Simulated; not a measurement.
# La4Co4As4O4, PBE +U: a self-consistent calculation at fixed positions

Program: an electronic-structure code (development build), plane waves with its own PAW datasets. The cell is a known structure type with other elements put in, at an estimated volume. It was generated, and needn't be a real material.

## Input

Lengths are in Å, energies in eV and positions fractional. Keys for the starting density, mixing and convergence are left out.

```yaml
crystal:
  lattice:
    - [4.03315368, 0.0, 0.0]
    - [0.0, 8.06630737, 0.0]
    - [0.0, 0.0, 8.73618619]
  atoms:
    - { symbol: La, position: [0.25, 0.125, 0.14154] }
    - { symbol: La, position: [0.25, 0.625, 0.14154] }
    - { symbol: La, position: [0.75, 0.375, 0.85846] }
    - { symbol: La, position: [0.75, 0.875, 0.85846] }
    - { symbol: Co, position: [0.75, 0.125, 0.5], spin: 3.0 }
    - { symbol: Co, position: [0.75, 0.625, 0.5], spin: -3.0 }
    - { symbol: Co, position: [0.25, 0.375, 0.5], spin: 3.0 }
    - { symbol: Co, position: [0.25, 0.875, 0.5], spin: -3.0 }
    - { symbol: As, position: [0.25, 0.125, 0.6512] }
    - { symbol: As, position: [0.25, 0.625, 0.6512] }
    - { symbol: As, position: [0.75, 0.375, 0.3488] }
    - { symbol: As, position: [0.75, 0.875, 0.3488] }
    - { symbol: O, position: [0.75, 0.125, 0.0] }
    - { symbol: O, position: [0.75, 0.625, 0.0] }
    - { symbol: O, position: [0.25, 0.375, 0.0] }
    - { symbol: O, position: [0.25, 0.875, 0.0] }
kpoints:
  mp_grid: { grid: [5, 3, 2], shift: [0.5, 0.0, 0.0] }
magnetization:
  spin_polarized: true
scf:
  occupations: { method: fermi_dirac }
hamiltonian:
  pseudopotentials: { kind: paw }
  xc: pbe
  hubbard:
    projectors: all-electron-ortho-atomic
    sites: [{ species: Co, l: d, u_eff: 2.22 }]
basis:
  ecutwfc: 420
```

## Result

- Free energy: -67212.1697 eV per cell, -4200.7606 eV per atom (its zero depends on the PAW datasets)
- Energy extrapolated to zero smearing: -67212.0912 eV per cell
- Valence electrons: 196
- k-points at the start of the run: 16 (the crystal's symmetry wasn't imposed)
- Spin: collinear
- Total spin moment of the cell: about 0.0 μB

Electrons near each atom are the smooth valence density's integral over a sphere (radii in Å: La 1.40, Co 1.39, As 1.40, O 0.95). The spheres may overlap, only waves up to 11 Å⁻¹ are summed, and the values aren't ionic charges. The spin moments are the program's own, from other spheres that don't overlap.

| Atom | Electrons | Spin moment, μB |
|---|---|---|
| La 1 | 8.34 | 0.00 |
| La 2 | 8.34 | 0.00 |
| La 3 | 8.34 | 0.00 |
| La 4 | 8.34 | 0.00 |
| Co 5 | 16.63 | 1.44 |
| Co 6 | 16.61 | -1.46 |
| Co 7 | 16.61 | 1.46 |
| Co 8 | 16.63 | -1.44 |
| As 9 | 14.25 | 0.00 |
| As 10 | 14.25 | 0.01 |
| As 11 | 14.25 | -0.01 |
| As 12 | 14.25 | 0.00 |
| O 13 | 5.73 | 0.00 |
| O 14 | 5.73 | 0.00 |
| O 15 | 5.73 | 0.00 |
| O 16 | 5.73 | 0.00 |

Long-wave Fourier components of the smooth valence density, as its integral over the cell times exp(-iG·r), in electrons:

| h k l | d, Å | Re | Im |
|---|---|---|---|
| 0 0 1 | 8.736 | -50.9 | 0.00 |
| 0 0 2 | 4.368 | 58.6 | 0.00 |
| 0 1 2 | 3.841 | -0.05 | 0.00 |
| 0 1 -2 | 3.841 | 0.04 | 0.00 |
| 0 2 1 | 3.662 | 20.1 | 0.00 |
| 0 2 -1 | 3.662 | -20.0 | 0.00 |
| 1 0 1 | 3.662 | 20.1 | -0.01 |
| 1 0 -1 | 3.662 | -20.1 | 0.01 |
| 1 1 0 | 3.607 | 0.06 | 0.00 |
| 1 -1 0 | 3.607 | -0.06 | 0.00 |
| 1 1 1 | 3.334 | -0.04 | 0.00 |
| 1 1 -1 | 3.334 | -0.04 | 0.00 |
| 1 -1 1 | 3.334 | 0.04 | 0.00 |
| 1 -1 -1 | 3.334 | 0.04 | 0.00 |

This state isn't known to be the ground state.
